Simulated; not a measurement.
# O6H6Y2, a composed functional: a self-consistent calculation at fixed positions

Program: an electronic-structure code (development build), plane waves with its own PAW datasets. The cell is strained, with displaced atoms. It was generated, and needn't be a real material.

## Input

Lengths are in Å, energies in eV and positions fractional. Keys for the starting density, mixing and convergence are left out.

```yaml
crystal:
  lattice:
    - [6.26789, -0.088421, -0.119171]
    - [-3.21052, 5.494077, 0.098158]
    - [-0.067456, 0.025212, 3.553943]
  atoms:
    - { symbol: O, position: [0.400928, 0.305358, 0.252523] }
    - { symbol: O, position: [0.096046, 0.397051, 0.738936] }
    - { symbol: O, position: [0.687089, 0.082228, 0.253743] }
    - { symbol: O, position: [0.626652, 0.705359, 0.749106] }
    - { symbol: O, position: [0.907441, 0.600037, 0.264213] }
    - { symbol: O, position: [0.315726, 0.908677, 0.748807] }
    - { symbol: H, position: [0.256932, 0.142908, 0.269967] }
    - { symbol: H, position: [0.106321, 0.261132, 0.736729] }
    - { symbol: H, position: [0.855898, 0.123631, 0.258477] }
    - { symbol: H, position: [0.74881, 0.848646, 0.728594] }
    - { symbol: H, position: [0.885272, 0.747068, 0.256053] }
    - { symbol: H, position: [0.146645, 0.881327, 0.744331] }
    - { symbol: "Y", position: [0.340971, 0.679328, 0.241619] }
    - { symbol: "Y", position: [0.680782, 0.33002, 0.731948] }
kpoints:
  mp_grid: { grid: [4, 4, 5], shift: [0.0, 0.0, 0.0] }
magnetization:
  spin_polarized: false
scf:
  occupations: { method: methfessel_paxton, width: 0.2755 }
  lower_state_search: "off"
hamiltonian:
  pseudopotentials: { kind: paw }
  xc: { exchange: r2scan, correlation: pbesol }
basis:
  ecutwfc: 500
```

## Result

- Free energy: -11262.6276 eV per cell, -804.4734 eV per atom (its zero depends on the PAW datasets)
- Energy extrapolated to zero smearing: -11262.6276 eV per cell
- Valence electrons: 64
- k-points at the start of the run: 42
- Spin: not polarised

Electrons near each atom are the smooth valence density's integral over a sphere (radii in Å: O 0.95, H 0.66, Y 1.40). The spheres may overlap, only waves up to 11 Å⁻¹ are summed, and the values aren't ionic charges.

| Atom | Electrons |
|---|---|
| O 1 | 5.90 |
| O 2 | 5.99 |
| O 3 | 5.96 |
| O 4 | 6.03 |
| O 5 | 5.88 |
| O 6 | 5.92 |
| H 7 | 1.09 |
| H 8 | 1.26 |
| H 9 | 1.12 |
| H 10 | 1.49 |
| H 11 | 0.95 |
| H 12 | 1.03 |
| Y 13 | 8.78 |
| Y 14 | 8.81 |

Long-wave Fourier components of the smooth valence density, as its integral over the cell times exp(-iG·r), in electrons:

| h k l | d, Å | Re | Im |
|---|---|---|---|
| 1 -1 0 | 5.496 | -10.7 | 0.26 |
| 0 1 0 | 5.448 | -8.64 | 0.54 |
| 1 0 0 | 5.366 | -9.62 | 1.25 |
| 0 0 1 | 3.552 | -1.71 | 0.03 |
| 1 -2 0 | 3.180 | 0.28 | 0.35 |
| 2 -1 0 | 3.131 | 1.25 | 0.29 |
| 1 1 0 | 3.105 | -1.52 | -0.61 |
| 1 -1 -1 | 3.039 | 0.17 | 0.84 |
| 1 0 -1 | 2.997 | 0.68 | -1.91 |
| 0 1 1 | 2.994 | 1.29 | 0.69 |
| 0 1 -1 | 2.957 | -0.08 | 0.93 |
| 1 -1 1 | 2.930 | 0.38 | 0.65 |
| 1 0 1 | 2.927 | -1.43 | 0.20 |
| 2 -2 0 | 2.748 | -4.66 | -0.10 |

This state isn't known to be the ground state.
